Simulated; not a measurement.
# ReO6MgSr2, a composed functional: a self-consistent calculation at fixed positions

Program: an electronic-structure code (development build), plane waves with its own PAW datasets. The cell is strained, with displaced atoms. It was generated, and needn't be a real material.

## Input

Lengths are in Å, energies in eV and positions fractional. Keys for the starting density, mixing and convergence are left out.

```yaml
crystal:
  lattice:
    - [-0.020544, 5.57332, -0.098451]
    - [5.529212, -0.020544, -0.032427]
    - [2.777394, 2.8464, -3.948567]
  atoms:
    - { symbol: Re, position: [0.007331, 0.974096, 0.02526] }
    - { symbol: O, position: [0.233795, 0.217105, 0.006129] }
    - { symbol: O, position: [0.239169, 0.762134, 0.015068] }
    - { symbol: O, position: [0.773974, 0.783504, 0.998786] }
    - { symbol: O, position: [0.732219, 0.219867, 0.017979] }
    - { symbol: Mg, position: [0.501078, 0.526401, 0.96708] }
    - { symbol: O, position: [0.229982, 0.263024, 0.511868] }
    - { symbol: O, position: [0.756393, 0.751482, 0.463229] }
    - { symbol: Sr, position: [0.747189, 0.265546, 0.503924] }
    - { symbol: Sr, position: [0.233749, 0.749306, 0.517989] }
kpoints:
  mp_grid: { grid: [4, 4, 5], shift: [0.0, 0.5, 0.5] }
magnetization:
  spin_polarized: false
scf:
  occupations: { method: fermi_dirac }
  lower_state_search: "off"
hamiltonian:
  pseudopotentials: { kind: paw }
  xc:
    exchange: { pbe: { weight: 1.0, kappa: 1.164, mu: 0.2126 } }
    correlation: pbe
basis:
  ecutwfc: 420
```

## Result

- Free energy: -23292.4634 eV per cell, -2329.2463 eV per atom (its zero depends on the PAW datasets)
- Energy extrapolated to zero smearing: -23292.3896 eV per cell
- Valence electrons: 81
- k-points at the start of the run: 40
- Spin: not polarised

Electrons near each atom are the smooth valence density's integral over a sphere (radii in Å: Re 1.40, O 0.95, Mg 1.40, Sr 1.40). The spheres may overlap, only waves up to 11 Å⁻¹ are summed, and the values aren't ionic charges.

| Atom | Electrons |
|---|---|
| Re 1 | 16.09 |
| O 2 | 5.89 |
| O 3 | 5.93 |
| O 4 | 5.86 |
| O 5 | 5.71 |
| Mg 6 | 9.76 |
| O 7 | 5.72 |
| O 8 | 5.98 |
| Sr 9 | 8.07 |
| Sr 10 | 8.06 |

Long-wave Fourier components of the smooth valence density, as its integral over the cell times exp(-iG·r), in electrons:

| h k l | d, Å | Re | Im |
|---|---|---|---|
| 1 0 1 | 4.604 | 4.43 | -3.56 |
| 0 1 1 | 4.529 | 8.15 | -0.32 |
| 0 1 0 | 4.478 | 5.18 | 3.00 |
| 1 0 0 | 4.451 | 5.17 | -0.40 |
| 1 -1 0 | 3.939 | 15.7 | -1.84 |
| 1 1 1 | 3.909 | 16.5 | 2.16 |
| 0 0 1 | 3.881 | 15.9 | -1.18 |
| 1 1 2 | 2.802 | 14.4 | -2.25 |
| 1 -1 1 | 2.788 | 13.3 | -1.07 |
| 2 0 1 | 2.785 | 13.9 | 1.20 |
| 0 2 1 | 2.764 | 14.4 | -1.02 |
| 1 -1 -1 | 2.742 | 14.1 | -0.57 |
| 1 1 0 | 2.709 | 13.8 | 1.23 |
| 2 -1 1 | 2.394 | -1.36 | -4.94 |

This state isn't known to be the ground state.
